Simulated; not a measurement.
# Cl4Ru, PBE: a self-consistent calculation at fixed positions

Program: an electronic-structure code (development build), plane waves with its own PAW datasets. The cell is a known structure type with other elements put in, then strained and with its atoms displaced. It was generated, and needn't be a real material.

## Input

Lengths are in Å, energies in eV and positions fractional. Keys for the starting density, mixing and convergence are left out.

```yaml
crystal:
  lattice:
    - [3.893552, 4.090526, -0.011903]
    - [3.896682, -4.093506, 0.003679]
    - [0.003692, 0.006662, -3.49714]
  atoms:
    - { symbol: Cl, position: [0.176876, 0.829461, 0.447061] }
    - { symbol: Cl, position: [0.841677, 0.166506, 0.578589] }
    - { symbol: Ru, position: [0.995056, 0.023377, 0.098071] }
    - { symbol: Cl, position: [0.301486, 0.268965, 0.042005] }
    - { symbol: Cl, position: [0.798258, 0.738208, 0.9545] }
kpoints:
  mp_grid: { grid: [3, 3, 5], shift: [0.0, 0.0, 0.0] }
magnetization:
  spin_polarized: false
scf:
  occupations: { method: fermi_dirac }
  lower_state_search: "off"
hamiltonian:
  pseudopotentials: { kind: paw }
  xc: pbe
basis:
  ecutwfc: 420
```

## Result

- Free energy: -10195.1895 eV per cell, -2039.0379 eV per atom (its zero depends on the PAW datasets)
- Energy extrapolated to zero smearing: -10195.1362 eV per cell
- Valence electrons: 44
- k-points at the start of the run: 23
- Spin: not polarised

Electrons near each atom are the smooth valence density's integral over a sphere (radii in Å: Cl 1.28, Ru 1.40). The spheres may overlap, only waves up to 11 Å⁻¹ are summed, and the values aren't ionic charges.

| Atom | Electrons |
|---|---|
| Cl 1 | 6.63 |
| Cl 2 | 6.62 |
| Ru 3 | 16.62 |
| Cl 4 | 6.30 |
| Cl 5 | 6.58 |

Long-wave Fourier components of the smooth valence density, as the integral over the cell of the density times exp(-iG·r), in electrons:

| h k l | d, Å | Re | Im |
|---|---|---|---|
| 0 1 0 | 5.645 | 17.9 | -1.90 |
| 1 0 0 | 5.640 | 19.0 | 0.04 |
| 1 -1 0 | 4.092 | 15.9 | -0.32 |
| 1 1 0 | 3.895 | 11.8 | 1.34 |
| 0 0 1 | 3.497 | 9.19 | -5.63 |
| 1 0 1 | 2.978 | 0.69 | -3.97 |
| 0 1 -1 | 2.974 | 4.25 | 3.77 |
| 0 1 1 | 2.971 | 3.73 | -6.51 |
| 1 0 -1 | 2.967 | 8.57 | 5.19 |
| 0 2 0 | 2.822 | -0.81 | -2.36 |
| 2 0 0 | 2.820 | 0.73 | 4.69 |
| 1 -1 1 | 2.663 | 13.7 | -5.16 |
| 1 -1 -1 | 2.654 | 15.8 | 4.59 |
| 1 1 1 | 2.605 | -3.74 | -3.32 |

This state isn't known to be the ground state.
